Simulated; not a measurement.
# Sc2Pb2O2C2, PBE: a self-consistent calculation at fixed positions

Program: an electronic-structure code (development build), plane waves with its own PAW datasets. The cell is a known structure type with other elements put in, at an estimated volume. It was generated, and needn't be a real material.

## Input

Lengths are in Å, energies in eV and positions fractional. Keys for the starting density, mixing and convergence are left out.

```yaml
crystal:
  lattice:
    - [1.821208, 3.154418, 0.0]
    - [-1.821208, 3.154418, 0.0]
    - [0.0, -2.102945, 11.216605]
  atoms:
    - { symbol: Sc, position: [0.0, 0.0, 0.0] }
    - { symbol: Sc, position: [0.5, 0.5, 0.5] }
    - { symbol: Pb, position: [0.73919, 0.73919, 0.21757] }
    - { symbol: Pb, position: [0.26081, 0.26081, 0.78243] }
    - { symbol: O, position: [0.19972, 0.19972, 0.59916] }
    - { symbol: O, position: [0.80028, 0.80028, 0.40084] }
    - { symbol: C, position: [0.61816, 0.61816, 0.85448] }
    - { symbol: C, position: [0.38184, 0.38184, 0.14552] }
kpoints:
  mp_grid: { grid: [6, 6, 2], shift: [0.0, 0.0, 0.5] }
magnetization:
  spin_polarized: false
scf:
  occupations: { method: fermi_dirac }
  lower_state_search: "off"
hamiltonian:
  pseudopotentials: { kind: paw }
  xc: pbe
basis:
  ecutwfc: 420
```

## Result

- Free energy: -29718.3962 eV per cell, -3714.7995 eV per atom (its zero depends on the PAW datasets)
- Energy extrapolated to zero smearing: -29718.2833 eV per cell
- Valence electrons: 70
- k-points at the start of the run: 21
- Spin: not polarised

Electrons near each atom are the smooth valence density's integral over a sphere (radii in Å: Sc 1.40, Pb 1.40, O 0.95, C 1.06). The spheres may overlap, only waves up to 11 Å⁻¹ are summed, and the values aren't ionic charges.

| Atom | Electrons |
|---|---|
| Sc 1 | 9.47 |
| Sc 2 | 9.31 |
| Pb 3 | 12.38 |
| Pb 4 | 12.38 |
| O 5 | 5.65 |
| O 6 | 5.65 |
| C 7 | 3.67 |
| C 8 | 3.67 |

Long-wave Fourier components of the smooth valence density, as its integral over the cell times exp(-iG·r), in electrons:

| h k l | d, Å | Re | Im |
|---|---|---|---|
| 0 0 1 | 11.217 | 0.57 | 0.00 |
| 0 0 2 | 5.608 | -0.98 | 0.00 |
| 0 0 3 | 3.739 | -12.8 | 0.00 |
| 0 1 0 | 3.141 | -1.89 | 0.00 |
| 1 0 0 | 3.141 | -1.89 | 0.00 |
| 1 1 -1 | 3.141 | -1.89 | 0.00 |
| 0 1 -1 | 3.100 | -9.44 | 0.00 |
| 1 1 0 | 3.100 | -9.44 | 0.00 |
| 1 0 -1 | 3.100 | -9.44 | 0.00 |
| 0 1 1 | 2.954 | 24.5 | 0.00 |
| 1 1 -2 | 2.954 | 24.5 | 0.00 |
| 1 0 1 | 2.954 | 24.5 | 0.00 |
| 0 1 -2 | 2.856 | 7.89 | 0.00 |
| 1 0 -2 | 2.856 | 7.89 | 0.00 |

This state isn't known to be the ground state.
